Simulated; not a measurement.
# Hg4N4Cl4S4In2Bi4Se8Br2, PBE: a self-consistent calculation at fixed positions

Program: an electronic-structure code (development build), plane waves with its own PAW datasets. The cell is a stack of two films. It was generated, and needn't be a real material.

## Input

Lengths are in Å, energies in eV and positions fractional. Keys for the starting density, mixing and convergence are left out.

```yaml
crystal:
  lattice:
    - [4.006367, 0.001969, 0.019519]
    - [-0.98394, 10.258672, 0.086071]
    - [0.097906, 0.182699, 20.58624]
  atoms:
    - { symbol: Hg, position: [0.851754, 0.01599, 0.039859] }
    - { symbol: Hg, position: [0.296988, 0.490494, 0.133008] }
    - { symbol: Hg, position: [0.796479, 0.272043, 0.282238] }
    - { symbol: Hg, position: [0.266799, 0.759745, 0.370586] }
    - { symbol: "N", position: [0.810507, 0.76324, 0.192579] }
    - { symbol: "N", position: [0.311308, 0.284257, 0.46022] }
    - { symbol: "N", position: [0.82333, 0.492256, 0.43112] }
    - { symbol: "N", position: [0.309955, 0.98477, 0.219996] }
    - { symbol: Cl, position: [0.819694, 0.222434, 0.028539] }
    - { symbol: Cl, position: [0.322255, 0.694024, 0.144317] }
    - { symbol: Cl, position: [0.785059, 0.043064, 0.274912] }
    - { symbol: Cl, position: [0.299713, 0.540453, 0.372245] }
    - { symbol: S, position: [0.777256, 0.76981, 0.05681] }
    - { symbol: S, position: [0.312027, 0.294456, 0.112777] }
    - { symbol: S, position: [0.80385, 0.489302, 0.296413] }
    - { symbol: S, position: [0.324642, 0.994573, 0.35876] }
    - { symbol: In, position: [0.740912, 0.638296, 0.872381] }
    - { symbol: In, position: [0.101587, 0.368228, 0.921822] }
    - { symbol: Bi, position: [0.969887, 0.119561, 0.579907] }
    - { symbol: Bi, position: [0.61757, 0.380954, 0.696373] }
    - { symbol: Bi, position: [0.394144, 0.990613, 0.746478] }
    - { symbol: Bi, position: [0.224271, 0.535794, 0.513306] }
    - { symbol: Se, position: [0.154597, 0.491876, 0.825465] }
    - { symbol: Se, position: [0.674666, 0.537621, 0.965988] }
    - { symbol: Se, position: [0.363279, 0.917942, 0.629134] }
    - { symbol: Se, position: [0.202388, 0.564919, 0.647125] }
    - { symbol: Se, position: [0.00838, 0.178207, 0.711518] }
    - { symbol: Se, position: [0.574532, 0.300881, 0.570112] }
    - { symbol: Se, position: [0.806487, 0.797592, 0.744156] }
    - { symbol: Se, position: [0.783393, 0.722299, 0.53632] }
    - { symbol: Br, position: [0.308166, 0.824252, 0.910052] }
    - { symbol: Br, position: [0.535242, 0.214465, 0.874343] }
kpoints:
  mp_grid: { grid: [5, 2, 1], shift: [0.5, 0.0, 0.5] }
magnetization:
  spin_polarized: false
scf:
  occupations: { method: fermi_dirac }
  lower_state_search: "off"
hamiltonian:
  pseudopotentials: { kind: paw }
  xc: pbe
basis:
  ecutwfc: 420
```

## Result

- Free energy: -174790.0960 eV per cell, -5462.1905 eV per atom (its zero depends on the PAW datasets)
- Energy extrapolated to zero smearing: -174789.7225 eV per cell
- Valence electrons: 380
- k-points at the start of the run: 6
- Spin: not polarised

Electrons near each atom are the smooth valence density's integral over a sphere (radii in Å: Hg 1.40, N 1.02, Cl 1.28, S 1.32, In 1.40, Bi 1.40, Se 1.40, Br 1.40). The spheres may overlap, only waves up to 11 Å⁻¹ are summed, and the values aren't ionic charges.

| Atom | Electrons |
|---|---|
| Hg 1 | 18.65 |
| Hg 2 | 19.09 |
| Hg 3 | 18.64 |
| Hg 4 | 18.60 |
| N 5 | 4.14 |
| N 6 | 4.17 |
| N 7 | 4.31 |
| N 8 | 4.14 |
| Cl 9 | 6.38 |
| Cl 10 | 6.33 |
| Cl 11 | 6.09 |
| Cl 12 | 6.23 |
| S 13 | 4.98 |
| S 14 | 5.52 |
| S 15 | 5.22 |
| S 16 | 5.06 |
| In 17 | 11.69 |
| In 18 | 11.50 |
| Bi 19 | 12.73 |
| Bi 20 | 12.72 |
| Bi 21 | 12.85 |
| Bi 22 | 12.70 |
| Se 23 | 15.22 |
| Se 24 | 15.27 |
| Se 25 | 14.95 |
| Se 26 | 14.87 |
| Se 27 | 15.13 |
| Se 28 | 15.06 |
| Se 29 | 14.88 |
| Se 30 | 14.82 |
| Br 31 | 6.03 |
| Br 32 | 6.08 |

Long-wave Fourier components of the smooth valence density, as its integral over the cell times exp(-iG·r), in electrons:

| h k l | d, Å | Re | Im |
|---|---|---|---|
| 0 0 1 | 20.583 | -15.9 | 43.3 |
| 0 0 2 | 10.291 | -6.98 | -28.3 |
| 0 1 0 | 10.258 | -43.0 | -0.29 |
| 0 1 1 | 9.247 | -4.90 | -3.80 |
| 0 1 -1 | 9.117 | -7.60 | -5.62 |
| 0 1 2 | 7.331 | -38.9 | -14.0 |
| 0 1 -2 | 7.202 | -4.44 | 31.5 |
| 0 0 3 | 6.861 | 31.0 | 11.1 |
| 0 1 3 | 5.750 | 67.1 | -34.5 |
| 0 1 -3 | 5.657 | 18.6 | 2.84 |
| 0 0 4 | 5.146 | -11.1 | -19.5 |
| 0 2 0 | 5.129 | 13.2 | -1.27 |
| 0 2 1 | 4.998 | 30.4 | 11.7 |
| 0 2 -1 | 4.956 | 31.9 | -7.99 |

This state isn't known to be the ground state.
